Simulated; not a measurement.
# PdO2Ag2, HSE06: a self-consistent calculation at fixed positions

Program: an electronic-structure code (development build), plane waves with its own PAW datasets. The cell matches entry 1509691 of the Crystallography Open Database, at 1.029 times its volume per atom.

## Input

Lengths are in Å, energies in eV and positions fractional. Keys for the starting density, mixing and convergence are left out.

```yaml
crystal:
  lattice:
    - [0.0, 3.036984, 0.0]
    - [4.599072, 0.0, 0.0]
    - [2.299536, 1.518492, -4.996469]
  atoms:
    - { symbol: Pd, position: [0.0, 0.0, 0.0], spin: 1.0 }
    - { symbol: O, position: [0.3627, 0.8627, 0.2746] }
    - { symbol: O, position: [0.6373, 0.1373, 0.7254] }
    - { symbol: Ag, position: [0.35758, 0.35758, 0.28484] }
    - { symbol: Ag, position: [0.64242, 0.64242, 0.71516] }
kpoints:
  mp_grid: { grid: [4, 3, 2], shift: [0, 0, 0] }
magnetization:
  spin_polarized: true
scf:
  occupations: { method: fermi_dirac }
hamiltonian:
  pseudopotentials: { kind: paw }
  xc: hse06
basis:
  ecutwfc: 420
```

## Result

The hybrid ran on the mesh above. Its free energy and density were then corrected to a 6×4×4 mesh, by adding the change that a PBE run showed between the two meshes.

- Free energy: -23293.2830 eV per cell, -4658.6566 eV per atom (its zero depends on the PAW datasets)
- Valence electrons: 68
- Spin: collinear, with every site's spin moment under 0.01 μB

Electrons near each atom are the smooth valence density's integral over a sphere (radii in Å: Pd 1.40, O 0.95, Ag 1.40). The spheres may overlap, only waves up to 11 Å⁻¹ are summed, and the values aren't ionic charges.

| Atom | Electrons |
|---|---|
| Pd 1 | 17.55 |
| O 2 | 5.62 |
| O 3 | 5.62 |
| Ag 4 | 17.95 |
| Ag 5 | 17.95 |

Long-wave Fourier components of the smooth valence density, as its integral over the cell times exp(-iG·r), in electrons:

| h k l | d, Å | Re | Im |
|---|---|---|---|
| 0 0 1 | 4.997 | 6.44 | 0.00 |
| 0 1 0 | 4.178 | 1.78 | 0.00 |
| 0 1 1 | 4.178 | 1.78 | 0.00 |
| 1 0 0 | 2.906 | -9.81 | 0.00 |
| 1 0 1 | 2.906 | -9.81 | 0.00 |
| 0 1 2 | 2.698 | 24.4 | 0.00 |
| 0 1 -1 | 2.698 | 24.4 | 0.00 |
| 1 1 1 | 2.534 | 24.3 | 0.00 |
| 1 -1 0 | 2.534 | 24.3 | 0.00 |
| 0 0 2 | 2.498 | -17.2 | 0.00 |
| 0 2 1 | 2.300 | 36.0 | 0.00 |
| 1 1 0 | 2.260 | 5.65 | 0.00 |
| 1 1 2 | 2.260 | 5.65 | 0.00 |
| 1 -1 1 | 2.260 | 5.65 | 0.00 |

This state isn't known to be the ground state.
